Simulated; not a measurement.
# O8Re3AlSr2, a composed functional: a self-consistent calculation at fixed positions

Program: an electronic-structure code (development build), plane waves with its own PAW datasets. The cell is a crystal's, with a point defect. It was generated, and needn't be a real material.

## Input

Lengths are in Å, energies in eV and positions fractional. Keys for the starting density, mixing and convergence are left out.

```yaml
crystal:
  lattice:
    - [5.472822, 0.01847, 0.049517]
    - [-2.720416, 4.731868, -0.031012]
    - [0.073603, -0.010734, 8.105055]
  atoms:
    - { symbol: O, position: [0.335103, 0.673421, 0.999597] }
    - { symbol: O, position: [0.626754, 0.31319, 0.016166] }
    - { symbol: O, position: [0.308974, 0.975657, 0.288256] }
    - { symbol: O, position: [0.995312, 0.381529, 0.293551] }
    - { symbol: O, position: [0.632584, 0.654294, 0.303564] }
    - { symbol: O, position: [0.994955, 0.639031, 0.693972] }
    - { symbol: O, position: [0.648009, 0.997886, 0.697306] }
    - { symbol: O, position: [0.398596, 0.40184, 0.742135] }
    - { symbol: Re, position: [0.354243, 0.68692, 0.211768] }
    - { symbol: Al, position: [0.340661, 0.703545, 0.751398] }
    - { symbol: Re, position: [0.681358, 0.362838, 0.783775] }
    - { symbol: Re, position: [0.684502, 0.382462, 0.230984] }
    - { symbol: Sr, position: [0.05363, 0.032527, 0.016962] }
    - { symbol: Sr, position: [0.972267, 0.992932, 0.521047] }
kpoints:
  mp_grid: { grid: [4, 4, 3], shift: [0.5, 0.0, 0.5] }
magnetization:
  spin_polarized: false
scf:
  occupations: { method: fermi_dirac }
  lower_state_search: "off"
hamiltonian:
  pseudopotentials: { kind: paw }
  xc: { exchange: r2scan, correlation: pbe }
basis:
  ecutwfc: 500
```

## Result

- Free energy: -44830.8069 eV per cell, -3202.2005 eV per atom (its zero depends on the PAW datasets)
- Energy extrapolated to zero smearing: -44830.6817 eV per cell
- Valence electrons: 116
- k-points at the start of the run: 24
- Spin: not polarised

Electrons near each atom are the smooth valence density's integral over a sphere (radii in Å: O 0.95, Re 1.40, Al 1.40, Sr 1.40). The spheres may overlap, only waves up to 11 Å⁻¹ are summed, and the values aren't ionic charges.

| Atom | Electrons |
|---|---|
| O 1 | 5.90 |
| O 2 | 5.92 |
| O 3 | 5.81 |
| O 4 | 5.90 |
| O 5 | 6.07 |
| O 6 | 5.94 |
| O 7 | 5.87 |
| O 8 | 6.00 |
| Re 9 | 15.21 |
| Al 10 | 3.72 |
| Re 11 | 15.06 |
| Re 12 | 15.13 |
| Sr 13 | 8.00 |
| Sr 14 | 8.08 |

Long-wave Fourier components of the smooth valence density, as its integral over the cell times exp(-iG·r), in electrons:

| h k l | d, Å | Re | Im |
|---|---|---|---|
| 0 0 1 | 8.104 | 10.3 | -11.5 |
| 1 0 0 | 4.753 | -12.7 | 9.21 |
| 0 1 0 | 4.741 | -15.7 | -3.13 |
| 1 -1 0 | 4.726 | -8.95 | -10.9 |
| 1 0 1 | 4.126 | -18.9 | -0.30 |
| 1 -1 1 | 4.113 | 0.56 | 1.42 |
| 0 1 -1 | 4.097 | -16.6 | -7.77 |
| 0 1 1 | 4.087 | 1.39 | 0.39 |
| 1 0 -1 | 4.075 | -0.89 | -7.96 |
| 1 -1 -1 | 4.052 | -11.5 | -7.49 |
| 0 0 2 | 4.052 | -34.1 | -5.73 |
| 1 0 2 | 3.106 | 15.3 | -10.0 |
| 1 -1 2 | 3.102 | 19.8 | 10.0 |
| 0 1 -2 | 3.084 | 17.5 | 5.18 |

This state isn't known to be the ground state.
